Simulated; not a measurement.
# Yb2O2Se, PBE: a self-consistent calculation at fixed positions

Program: an electronic-structure code (development build), plane waves with its own PAW datasets. The cell is a known structure type with other elements put in, then strained and with its atoms displaced. It was generated, and needn't be a real material.

## Input

Lengths are in Å, energies in eV and positions fractional. Keys for the starting density, mixing and convergence are left out.

```yaml
crystal:
  lattice:
    - [3.653337, 0.028477, 0.049045]
    - [-1.802006, 3.111155, -0.010451]
    - [0.084844, 0.028108, 6.513794]
  atoms:
    - { symbol: Yb, position: [0.386453, 0.741646, 0.272688] }
    - { symbol: Yb, position: [0.691721, 0.412863, 0.74362] }
    - { symbol: O, position: [0.255321, 0.608193, 0.650266] }
    - { symbol: O, position: [0.742521, 0.363232, 0.36323] }
    - { symbol: Se, position: [0.989903, 0.025611, 0.026922] }
kpoints:
  mp_grid: { grid: [6, 6, 3], shift: [0.0, 0.0, 0.5] }
magnetization:
  spin_polarized: false
scf:
  occupations: { method: fermi_dirac }
  lower_state_search: "off"
hamiltonian:
  pseudopotentials: { kind: paw }
  xc: pbe
basis:
  ecutwfc: 420
```

## Result

- Free energy: -34199.3242 eV per cell, -6839.8648 eV per atom (its zero depends on the PAW datasets)
- Energy extrapolated to zero smearing: -34199.1469 eV per cell
- Valence electrons: 76
- k-points at the start of the run: 56
- Spin: not polarised

Electrons near each atom are the smooth valence density's integral over a sphere (radii in Å: Yb 1.40, O 0.95, Se 1.40). The spheres may overlap, only waves up to 11 Å⁻¹ are summed, and the values aren't ionic charges.

| Atom | Electrons |
|---|---|
| Yb 1 | 22.48 |
| Yb 2 | 22.52 |
| O 3 | 5.78 |
| O 4 | 5.74 |
| Se 5 | 15.42 |

Long-wave Fourier components of the smooth valence density, as its integral over the cell times exp(-iG·r), in electrons:

| h k l | d, Å | Re | Im |
|---|---|---|---|
| 0 0 1 | 6.512 | 3.40 | -1.97 |
| 0 0 2 | 3.256 | -25.0 | -0.17 |
| 1 0 0 | 3.175 | -7.96 | 5.43 |
| 1 -1 0 | 3.132 | -8.60 | -0.23 |
| 0 1 0 | 3.125 | -10.8 | 5.61 |
| 1 0 1 | 2.885 | -5.53 | 5.78 |
| 1 -1 1 | 2.843 | 38.6 | 6.39 |
| 0 1 1 | 2.827 | 33.6 | -18.0 |
| 1 0 -1 | 2.824 | 30.4 | -3.17 |
| 0 1 -1 | 2.808 | -4.06 | 12.0 |
| 1 -1 -1 | 2.803 | -7.91 | -4.21 |
| 1 0 2 | 2.305 | 19.8 | -8.45 |
| 1 -1 2 | 2.278 | 21.3 | -1.20 |
| 0 1 2 | 2.264 | 21.5 | -9.31 |

This state isn't known to be the ground state.
